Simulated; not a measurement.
# Pb2Ta6, a composed functional: a self-consistent calculation at fixed positions

Program: an electronic-structure code (development build), plane waves with its own PAW datasets. The cell is a known structure type with other elements put in, at an estimated volume. It was generated, and needn't be a real material.

## Input

Lengths are in Å, energies in eV and positions fractional. Keys for the starting density, mixing and convergence are left out.

```yaml
crystal:
  lattice:
    - [5.331556, 0.0, 0.0]
    - [0.0, 5.331556, 0.0]
    - [0.0, 0.0, 5.331556]
  atoms:
    - { symbol: Pb, position: [0.0, 0.0, 0.0] }
    - { symbol: Pb, position: [0.5, 0.5, 0.5] }
    - { symbol: Ta, position: [0.25, 0.0, 0.5] }
    - { symbol: Ta, position: [0.5, 0.75, 0.0] }
    - { symbol: Ta, position: [0.75, 0.0, 0.5] }
    - { symbol: Ta, position: [0.5, 0.25, 0.0] }
    - { symbol: Ta, position: [0.0, 0.5, 0.75] }
    - { symbol: Ta, position: [0.0, 0.5, 0.25] }
kpoints:
  mp_grid: { grid: [2, 2, 2], shift: [0, 0, 0] }
magnetization:
  spin_polarized: false
scf:
  occupations: { method: fermi_dirac }
hamiltonian:
  pseudopotentials: { kind: paw }
  xc:
    exchange: pbe
    correlation: pbe
    exx: { coeff: 0.212, omega: 0.334 }
basis:
  ecutwfc: 420
```

## Result

The hybrid ran on the mesh above. Its free energy and density were then corrected to a 4×4×4 mesh, by adding the change that a PBE run showed between the two meshes.

- Free energy: -83413.5387 eV per cell, -10426.6923 eV per atom (its zero depends on the PAW datasets)
- Valence electrons: 106
- k-points at the start of the run: 4
- Spin: not polarised

Electrons near each atom are the smooth valence density's integral over a sphere (radii in Å: Pb 1.40, Ta 1.40). The spheres may overlap, only waves up to 11 Å⁻¹ are summed, and the values aren't ionic charges.

| Atom | Electrons |
|---|---|
| Pb 1 | 12.43 |
| Pb 2 | 12.43 |
| Ta 3 | 11.24 |
| Ta 4 | 11.24 |
| Ta 5 | 11.24 |
| Ta 6 | 11.24 |
| Ta 7 | 11.24 |
| Ta 8 | 11.24 |

Long-wave Fourier components of the smooth valence density, as its integral over the cell times exp(-iG·r), in electrons:

| h k l | d, Å | Re | Im |
|---|---|---|---|
| 0 1 1 | 3.770 | 1.81 | 0.00 |
| 0 1 -1 | 3.770 | 1.81 | 0.00 |
| 1 0 1 | 3.770 | 1.81 | 0.00 |
| 1 0 -1 | 3.770 | 1.81 | 0.00 |
| 1 1 0 | 3.770 | 1.81 | 0.00 |
| 1 -1 0 | 3.770 | 1.81 | 0.00 |
| 0 0 2 | 2.666 | 24.5 | 0.00 |
| 0 2 0 | 2.666 | 24.5 | 0.00 |
| 2 0 0 | 2.666 | 24.5 | 0.00 |
| 0 1 2 | 2.384 | 18.6 | 0.00 |
| 0 1 -2 | 2.384 | 18.6 | 0.00 |
| 0 2 1 | 2.384 | -18.6 | 0.00 |
| 0 2 -1 | 2.384 | -18.6 | 0.00 |
| 1 0 2 | 2.384 | -18.6 | 0.00 |

This state isn't known to be the ground state.
